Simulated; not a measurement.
# Nb2S2N, PBE +U with spin-orbit coupling: a self-consistent calculation at fixed positions

Program: an electronic-structure code (development build), plane waves with its own PAW datasets. The cell is a known structure type with other elements put in, then strained and with its atoms displaced. It was generated, and needn't be a real material.

## Input

Lengths are in Å, energies in eV and positions fractional. Keys for the starting density, mixing and convergence are left out.

```yaml
crystal:
  lattice:
    - [1.601569, 2.883359, -0.020434]
    - [-1.593858, 2.878906, -0.004972]
    - [-0.042655, -1.958784, 8.620308]
  atoms:
    - { symbol: Nb, position: [0.344257, 0.402149, 0.125821], spin: 1, spin_axis: [0.48556, 0.87418, -0.0062] }
    - { symbol: Nb, position: [0.61725, 0.602725, 0.874749], spin: 1, spin_axis: [0.48556, 0.87418, -0.0062] }
    - { symbol: S, position: [0.201202, 0.215565, 0.688495] }
    - { symbol: S, position: [0.784876, 0.750623, 0.314927] }
    - { symbol: "N", position: [0.001187, 0.963246, 0.993527] }
kpoints:
  mp_grid: { grid: [6, 6, 2], shift: [0.5, 0.5, 0.5] }
magnetization:
  noncollinear: true
  spin_orbit: true
scf:
  occupations: { method: fermi_dirac }
hamiltonian:
  pseudopotentials: { kind: paw_fr }
  xc: pbe
  hubbard:
    projectors: all-electron-ortho-atomic
    sites: [{ species: Nb, l: d, u: 3.66, j: 0.73 }]
basis:
  ecutwfc: 420
```

## Result

- Free energy: -11292.6039 eV per cell, -2258.5208 eV per atom (its zero depends on the PAW datasets)
- Energy extrapolated to zero smearing: -11292.5814 eV per cell
- Valence electrons: 43
- k-points at the start of the run: 72
- Spin: spinor wavefunctions, with every site's spin moment under 0.01 μB

Electrons near each atom are the smooth valence density's integral over a sphere (radii in Å: Nb 1.40, S 1.32, N 1.02). The spheres may overlap, only waves up to 11 Å⁻¹ are summed, and the values aren't ionic charges.

| Atom | Electrons |
|---|---|
| Nb 1 | 11.73 |
| Nb 2 | 11.79 |
| S 3 | 5.47 |
| S 4 | 5.44 |
| N 5 | 5.15 |

Eigenvalues of the Hubbard occupation matrices (spin and orbital together):

- Nb 1 4d: 0.35 0.35 0.36 0.36 0.40 0.40 0.45 0.45 0.46 0.46
- Nb 2 4d: 0.36 0.36 0.37 0.37 0.39 0.39 0.43 0.43 0.46 0.46

Long-wave Fourier components of the smooth valence density, as its integral over the cell times exp(-iG·r), in electrons:

| h k l | d, Å | Re | Im |
|---|---|---|---|
| 0 0 1 | 8.611 | 17.2 | 0.21 |
| 0 0 2 | 4.306 | -1.66 | 0.45 |
| 0 0 3 | 2.870 | -1.43 | 0.30 |
| 1 1 -1 | 2.866 | -4.99 | -0.29 |
| 1 1 0 | 2.807 | -0.18 | 0.15 |
| 1 0 0 | 2.778 | -3.66 | -0.95 |
| 0 1 0 | 2.776 | -6.45 | 0.94 |
| 1 0 -1 | 2.741 | -0.37 | -0.27 |
| 0 1 -1 | 2.726 | -3.01 | 0.12 |
| 1 1 -2 | 2.640 | -4.76 | -0.18 |
| 0 1 1 | 2.566 | -4.82 | 1.34 |
| 1 0 1 | 2.555 | -4.98 | -1.12 |
| 1 1 1 | 2.507 | 13.4 | 1.93 |
| 1 0 -2 | 2.473 | 12.5 | 0.88 |

This state isn't known to be the ground state.
